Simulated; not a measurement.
# Sr2H2I2, a composed functional: a self-consistent calculation at fixed positions

Program: an electronic-structure code (development build), plane waves with its own PAW datasets. The cell is strained, with displaced atoms. It was generated, and needn't be a real material.

## Input

Lengths are in Å, energies in eV and positions fractional. Keys for the starting density, mixing and convergence are left out.

```yaml
crystal:
  lattice:
    - [4.545503, 0.095677, -0.164838]
    - [0.095677, 4.245517, 0.061928]
    - [-0.318664, 0.119718, 8.55296]
  atoms:
    - { symbol: Sr, position: [0.038161, 0.464014, 0.19513] }
    - { symbol: Sr, position: [0.491497, 0.029419, 0.804969] }
    - { symbol: H, position: [0.036614, 0.04254, 0.992477] }
    - { symbol: H, position: [0.508529, 0.468244, 0.000336] }
    - { symbol: I, position: [0.03713, 0.540352, 0.70273] }
    - { symbol: I, position: [0.49189, 0.001603, 0.297233] }
kpoints:
  mp_grid: { grid: [4, 4, 2], shift: [0.0, 0.5, 0.5] }
magnetization:
  spin_polarized: false
scf:
  occupations: { method: fermi_dirac }
  lower_state_search: "off"
hamiltonian:
  pseudopotentials: { kind: paw }
  xc:
    exchange: { pbe: { weight: 1.0, kappa: 0.568, mu: 0.1877 } }
    correlation: { pbe: { weight: 1.0, beta: 0.0829 } }
basis:
  ecutwfc: 420
```

## Result

- Free energy: -22014.3835 eV per cell, -3669.0639 eV per atom (its zero depends on the PAW datasets)
- Energy extrapolated to zero smearing: -22014.3835 eV per cell
- Valence electrons: 56
- k-points at the start of the run: 16
- Spin: not polarised

Electrons near each atom are the smooth valence density's integral over a sphere (radii in Å: Sr 1.40, H 0.66, I 1.40). The spheres may overlap, only waves up to 11 Å⁻¹ are summed, and the values aren't ionic charges.

| Atom | Electrons |
|---|---|
| Sr 1 | 8.03 |
| Sr 2 | 8.02 |
| H 3 | 0.59 |
| H 4 | 0.59 |
| I 5 | 15.19 |
| I 6 | 15.20 |

Long-wave Fourier components of the smooth valence density, as its integral over the cell times exp(-iG·r), in electrons:

| h k l | d, Å | Re | Im |
|---|---|---|---|
| 0 0 1 | 8.533 | -1.19 | 0.05 |
| 1 0 0 | 4.533 | -0.55 | -5.91 |
| 0 0 2 | 4.266 | -29.2 | 0.09 |
| 0 1 0 | 4.241 | 0.45 | 0.05 |
| 1 0 -1 | 4.132 | -1.11 | -12.2 |
| 1 0 1 | 3.885 | 1.10 | 12.4 |
| 0 1 1 | 3.846 | -3.38 | -14.2 |
| 0 1 -1 | 3.752 | 3.12 | 9.81 |
| 1 0 -2 | 3.229 | 1.99 | 21.8 |
| 1 1 0 | 3.169 | -28.2 | 4.95 |
| 0 1 2 | 3.055 | 1.09 | 16.4 |
| 1 -1 0 | 3.029 | -27.4 | -0.02 |
| 1 1 -1 | 2.999 | 9.37 | -2.51 |
| 1 0 2 | 2.997 | -1.25 | -13.6 |

This state isn't known to be the ground state.
